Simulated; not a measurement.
# TlCs2Au6Fe, a composed functional: a self-consistent calculation at fixed positions

Program: an electronic-structure code (development build), plane waves with its own PAW datasets. The cell is a known structure type with other elements put in, at an estimated volume. It was generated, and needn't be a real material.

## Input

Lengths are in Å, energies in eV and positions fractional. Keys for the starting density, mixing and convergence are left out.

```yaml
crystal:
  lattice:
    - [0.0, 5.043178, 5.043178]
    - [5.043178, 0.0, 5.043178]
    - [5.043178, 5.043178, 0.0]
  atoms:
    - { symbol: Tl, position: [0.5, 0.5, 0.5] }
    - { symbol: Cs, position: [0.25, 0.25, 0.25] }
    - { symbol: Cs, position: [0.75, 0.75, 0.75] }
    - { symbol: Au, position: [0.782, 0.218, 0.218] }
    - { symbol: Au, position: [0.218, 0.782, 0.218] }
    - { symbol: Au, position: [0.218, 0.782, 0.782] }
    - { symbol: Au, position: [0.782, 0.218, 0.782] }
    - { symbol: Au, position: [0.218, 0.218, 0.782] }
    - { symbol: Au, position: [0.782, 0.782, 0.218] }
    - { symbol: Fe, position: [0.0, 0.0, 0.0] }
kpoints:
  mp_grid: { grid: [2, 2, 2], shift: [0, 0, 0] }
magnetization:
  spin_polarized: false
scf:
  occupations: { method: fermi_dirac, width: 0.0998 }
hamiltonian:
  pseudopotentials: { kind: paw }
  xc: { preset: r2scan0, exx: 0.392 }
basis:
  ecutwfc: 500
```

## Result

The hybrid ran on the mesh above. Its free energy and density were then corrected to a 3×3×3 mesh, by adding the change that an r2SCAN run showed between the two meshes.

- Free energy: -106252.7723 eV per cell, -10625.2772 eV per atom (its zero depends on the PAW datasets)
- Valence electrons: 161
- k-points at the start of the run: 3
- Spin: not polarised

Electrons near each atom are the smooth valence density's integral over a sphere (radii in Å: Tl 1.40, Cs 1.40, Au 1.40, Fe 1.40). The spheres may overlap, only waves up to 11 Å⁻¹ are summed, and the values aren't ionic charges.

| Atom | Electrons |
|---|---|
| Tl 1 | 11.34 |
| Cs 2 | 6.71 |
| Cs 3 | 6.71 |
| Au 4 | 18.00 |
| Au 5 | 18.00 |
| Au 6 | 18.00 |
| Au 7 | 18.00 |
| Au 8 | 18.00 |
| Au 9 | 18.00 |
| Fe 10 | 17.60 |

Long-wave Fourier components of the smooth valence density, as its integral over the cell times exp(-iG·r), in electrons:

| h k l | d, Å | Re | Im |
|---|---|---|---|
| 0 0 1 | 5.823 | 23.6 | 0.00 |
| 0 1 0 | 5.823 | 23.6 | 0.00 |
| 1 0 0 | 5.823 | 23.6 | 0.00 |
| 1 1 1 | 5.823 | 23.6 | 0.00 |
| 0 1 1 | 5.043 | 46.7 | 0.00 |
| 1 0 1 | 5.043 | 46.7 | 0.00 |
| 1 1 0 | 5.043 | 46.7 | 0.00 |
| 0 1 -1 | 3.566 | 5.96 | 0.00 |
| 1 0 -1 | 3.566 | 5.96 | 0.00 |
| 1 1 2 | 3.566 | 5.96 | 0.00 |
| 1 2 1 | 3.566 | 5.96 | 0.00 |
| 1 -1 0 | 3.566 | 5.96 | 0.00 |
| 2 1 1 | 3.566 | 5.96 | 0.00 |
| 0 1 2 | 3.041 | 0.48 | 0.00 |

This state isn't known to be the ground state.
